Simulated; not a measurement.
# Cr16Zr8, a composed functional: a self-consistent calculation at fixed positions

Program: an electronic-structure code (development build), plane waves with its own PAW datasets. The cell is disordered. It was generated, and needn't be a real material.

## Input

Lengths are in Å, energies in eV and positions fractional. Keys for the starting density, mixing and convergence are left out.

```yaml
crystal:
  lattice:
    - [7.655752, 0.015563, -0.003576]
    - [-0.194529, 6.638468, -1.380492]
    - [-0.044417, -0.231233, 8.122831]
  atoms:
    - { symbol: Cr, position: [0.340284, 0.38648, 0.430526] }
    - { symbol: Cr, position: [0.818088, 0.115565, 0.812388] }
    - { symbol: Cr, position: [0.82978, 0.985092, 0.203329] }
    - { symbol: Cr, position: [0.562733, 0.725084, 0.120098] }
    - { symbol: Cr, position: [0.386274, 0.365317, 0.132444] }
    - { symbol: Cr, position: [0.636703, 0.263825, 0.323328] }
    - { symbol: Cr, position: [0.084612, 0.661155, 0.393087] }
    - { symbol: Cr, position: [0.702101, 0.3125, 0.622105] }
    - { symbol: Cr, position: [0.576018, 0.104816, 0.019658] }
    - { symbol: Cr, position: [0.079065, 0.324787, 0.916909] }
    - { symbol: Cr, position: [0.122969, 0.997739, 0.579357] }
    - { symbol: Cr, position: [0.096296, 0.263912, 0.208228] }
    - { symbol: Cr, position: [0.573977, 0.601271, 0.54452] }
    - { symbol: Cr, position: [0.584342, 0.788019, 0.832254] }
    - { symbol: Cr, position: [0.818856, 0.332608, 0.102172] }
    - { symbol: Cr, position: [0.588162, 0.408597, 0.903962] }
    - { symbol: Zr, position: [0.883693, 0.737636, 0.661282] }
    - { symbol: Zr, position: [0.627407, 0.939425, 0.455231] }
    - { symbol: Zr, position: [0.215287, 0.666018, 0.096347] }
    - { symbol: Zr, position: [0.872096, 0.64496, 0.978769] }
    - { symbol: Zr, position: [0.301204, 0.555215, 0.751002] }
    - { symbol: Zr, position: [0.152305, 0.94156, 0.889864] }
    - { symbol: Zr, position: [0.024625, 0.349779, 0.534549] }
    - { symbol: Zr, position: [0.355634, 0.030104, 0.248008] }
kpoints:
  mp_grid: { grid: [3, 3, 3], shift: [0.0, 0.0, 0.0] }
magnetization:
  spin_polarized: false
scf:
  occupations: { method: fermi_dirac }
  lower_state_search: "off"
hamiltonian:
  pseudopotentials: { kind: paw }
  xc: { exchange: { b88: 0.51, slater: 0.49 }, correlation: pbe }
basis:
  ecutwfc: 420
```

## Result

- Free energy: -86381.8128 eV per cell, -3599.2422 eV per atom (its zero depends on the PAW datasets)
- Energy extrapolated to zero smearing: -86381.1240 eV per cell
- Valence electrons: 320
- k-points at the start of the run: 14
- Spin: not polarised

Electrons near each atom are the smooth valence density's integral over a sphere (radii in Å: Cr 1.40, Zr 1.40). The spheres may overlap, only waves up to 11 Å⁻¹ are summed, and the values aren't ionic charges.

| Atom | Electrons |
|---|---|
| Cr 1 | 13.83 |
| Cr 2 | 13.59 |
| Cr 3 | 13.38 |
| Cr 4 | 13.62 |
| Cr 5 | 13.81 |
| Cr 6 | 13.84 |
| Cr 7 | 13.33 |
| Cr 8 | 13.69 |
| Cr 9 | 13.92 |
| Cr 10 | 13.66 |
| Cr 11 | 13.25 |
| Cr 12 | 13.71 |
| Cr 13 | 13.74 |
| Cr 14 | 13.68 |
| Cr 15 | 13.82 |
| Cr 16 | 13.71 |
| Zr 17 | 10.50 |
| Zr 18 | 10.26 |
| Zr 19 | 10.58 |
| Zr 20 | 10.47 |
| Zr 21 | 10.32 |
| Zr 22 | 10.27 |
| Zr 23 | 10.39 |
| Zr 24 | 10.55 |

Long-wave Fourier components of the smooth valence density, as the integral over the cell of the density times exp(-iG·r), in electrons:

| h k l | d, Å | Re | Im |
|---|---|---|---|
| 0 0 1 | 7.906 | 22.7 | -11.7 |
| 1 0 0 | 7.652 | -10.1 | 22.2 |
| 0 1 0 | 6.597 | -17.7 | -28.3 |
| 0 1 -1 | 5.763 | 24.8 | -2.03 |
| 1 0 -1 | 5.533 | 9.77 | -0.57 |
| 1 0 1 | 5.465 | -23.6 | 20.3 |
| 1 -1 0 | 5.069 | 4.35 | 20.3 |
| 1 1 0 | 4.927 | 17.3 | 10.5 |
| 1 -1 1 | 4.640 | -9.16 | 22.1 |
| 0 1 1 | 4.571 | -16.2 | -10.9 |
| 1 1 -1 | 4.569 | -25.7 | -27.0 |
| 1 -1 -1 | 3.972 | -11.0 | 1.78 |
| 0 0 2 | 3.953 | 15.7 | -11.8 |
| 1 1 1 | 3.878 | 14.4 | 9.85 |

This state isn't known to be the ground state. Spin polarisation was switched off, and a magnetic state may lie much lower.
